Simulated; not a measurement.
# YCl6LiCs2, r2SCAN: a self-consistent calculation at fixed positions

Program: an electronic-structure code (development build), plane waves with its own PAW datasets. The cell is disordered. It was generated, and needn't be a real material.

## Input

Lengths are in Å, energies in eV and positions fractional. Keys for the starting density, mixing and convergence are left out.

```yaml
crystal:
  lattice:
    - [5.596146, 0.672618, -0.009057]
    - [0.445366, 8.233859, 1.085989]
    - [-0.425719, -0.220088, 6.46501]
  atoms:
    - { symbol: "Y", position: [0.142275, 0.357117, 0.921624] }
    - { symbol: Cl, position: [0.089772, 0.048201, 0.181674] }
    - { symbol: Cl, position: [0.039059, 0.695658, 0.052754] }
    - { symbol: Cl, position: [0.476193, 0.653828, 0.767981] }
    - { symbol: Cl, position: [0.429632, 0.777416, 0.130337] }
    - { symbol: Cl, position: [0.484905, 0.122649, 0.259267] }
    - { symbol: Cl, position: [0.317161, 0.858136, 0.469855] }
    - { symbol: Li, position: [0.857583, 0.837249, 0.362788] }
    - { symbol: Cs, position: [0.670215, 0.022999, 0.799519] }
    - { symbol: Cs, position: [0.751076, 0.433323, 0.388609] }
kpoints:
  mp_grid: { grid: [3, 3, 3], shift: [0.0, 0.0, 0.5] }
magnetization:
  spin_polarized: false
scf:
  occupations: { method: cold, width: 0.0155 }
  lower_state_search: "off"
hamiltonian:
  pseudopotentials: { kind: paw }
  xc: r2scan
basis:
  ecutwfc: 500
```

## Result

- Free energy: -21944.4415 eV per cell, -2194.4442 eV per atom (its zero depends on the PAW datasets)
- Energy extrapolated to zero smearing: -21944.4416 eV per cell
- Valence electrons: 74
- k-points at the start of the run: 14
- Spin: not polarised

Electrons near each atom are the smooth valence density's integral over a sphere (radii in Å: Y 1.40, Cl 1.28, Li 1.40, Cs 1.40). The spheres may overlap, only waves up to 11 Å⁻¹ are summed, and the values aren't ionic charges.

| Atom | Electrons |
|---|---|
| Y 1 | 8.55 |
| Cl 2 | 6.30 |
| Cl 3 | 6.24 |
| Cl 4 | 6.15 |
| Cl 5 | 6.29 |
| Cl 6 | 6.28 |
| Cl 7 | 6.24 |
| Li 8 | 2.38 |
| Cs 9 | 6.70 |
| Cs 10 | 6.69 |

Long-wave Fourier components of the smooth valence density, as its integral over the cell times exp(-iG·r), in electrons:

| h k l | d, Å | Re | Im |
|---|---|---|---|
| 0 1 0 | 8.147 | 6.22 | 7.06 |
| 0 0 1 | 6.429 | 10.0 | -8.98 |
| 1 0 0 | 5.532 | -5.05 | -6.41 |
| 0 1 1 | 5.332 | -1.98 | -7.45 |
| 1 1 0 | 5.012 | -1.61 | -7.35 |
| 0 1 -1 | 4.803 | -2.27 | 6.61 |
| 1 0 -1 | 4.390 | 9.61 | -4.61 |
| 1 -1 0 | 4.238 | -8.06 | 4.09 |
| 0 2 0 | 4.074 | -1.75 | 1.34 |
| 1 0 1 | 4.021 | 5.27 | -9.87 |
| 1 1 -1 | 3.981 | -2.54 | 9.08 |
| 1 1 1 | 3.926 | -11.8 | 4.45 |
| 1 -1 -1 | 3.758 | 19.1 | 7.63 |
| 0 2 1 | 3.621 | -5.60 | -4.13 |

This state isn't known to be the ground state.
